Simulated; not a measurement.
# S4TiTb, r2SCAN: a self-consistent calculation at fixed positions

Program: an electronic-structure code (development build), plane waves with its own PAW datasets. The cell is a known structure type with other elements put in, at an estimated volume. It was generated, and needn't be a real material.

## Input

Lengths are in Å, energies in eV and positions fractional. Keys for the starting density, mixing and convergence are left out.

```yaml
crystal:
  lattice:
    - [5.90644833, 0.0, 0.0]
    - [0.0, 3.55258384, 0.0]
    - [0.0, 0.0, 6.00327602]
  atoms:
    - { symbol: S, position: [0.25, 0.0, 0.33] }
    - { symbol: S, position: [0.75, 0.0, 0.67] }
    - { symbol: Ti, position: [0.0, 0.0, 0.0] }
    - { symbol: S, position: [0.25, 0.5, 0.83] }
    - { symbol: S, position: [0.75, 0.5, 0.17] }
    - { symbol: Tb, position: [0.0, 0.5, 0.5] }
kpoints:
  mp_grid: { grid: [3, 5, 3], shift: [0.0, 0.5, 0.0] }
magnetization:
  spin_polarized: false
scf:
  occupations: { method: methfessel_paxton, width: 0.1736 }
hamiltonian:
  pseudopotentials: { kind: paw }
  xc: r2scan
basis:
  ecutwfc: 500
```

## Result

- Free energy: -16086.6462 eV per cell, -2681.1077 eV per atom (its zero depends on the PAW datasets)
- Energy extrapolated to zero smearing: -16086.6452 eV per cell
- Valence electrons: 55
- k-points at the start of the run: 23 (the crystal's symmetry wasn't imposed)
- Spin: not polarised

Electrons near each atom are the smooth valence density's integral over a sphere (radii in Å: S 1.32, Ti 1.40, Tb 1.40). The spheres may overlap, only waves up to 11 Å⁻¹ are summed, and the values aren't ionic charges.

| Atom | Electrons |
|---|---|
| S 1 | 5.40 |
| S 2 | 5.40 |
| Ti 3 | 10.81 |
| S 4 | 5.35 |
| S 5 | 5.35 |
| Tb 6 | 17.25 |

Long-wave Fourier components of the smooth valence density, as its integral over the cell times exp(-iG·r), in electrons:

| h k l | d, Å | Re | Im |
|---|---|---|---|
| 0 0 1 | 6.003 | -6.11 | 0.00 |
| 1 0 0 | 5.906 | 26.4 | 0.00 |
| 1 0 1 | 4.210 | -5.47 | 0.00 |
| 1 0 -1 | 4.210 | -5.38 | 0.00 |
| 0 1 0 | 3.553 | -4.93 | 0.00 |
| 0 1 1 | 3.057 | 13.8 | 0.00 |
| 0 1 -1 | 3.057 | 13.8 | 0.00 |
| 1 1 0 | 3.044 | -4.42 | 0.00 |
| 1 -1 0 | 3.044 | -4.42 | 0.00 |
| 0 0 2 | 3.002 | 13.0 | 0.00 |
| 2 0 0 | 2.953 | 8.35 | 0.00 |
| 1 1 1 | 2.715 | 9.53 | 0.00 |
| 1 1 -1 | 2.715 | 24.7 | 0.00 |
| 1 -1 1 | 2.715 | 9.51 | 0.00 |

This state isn't known to be the ground state.
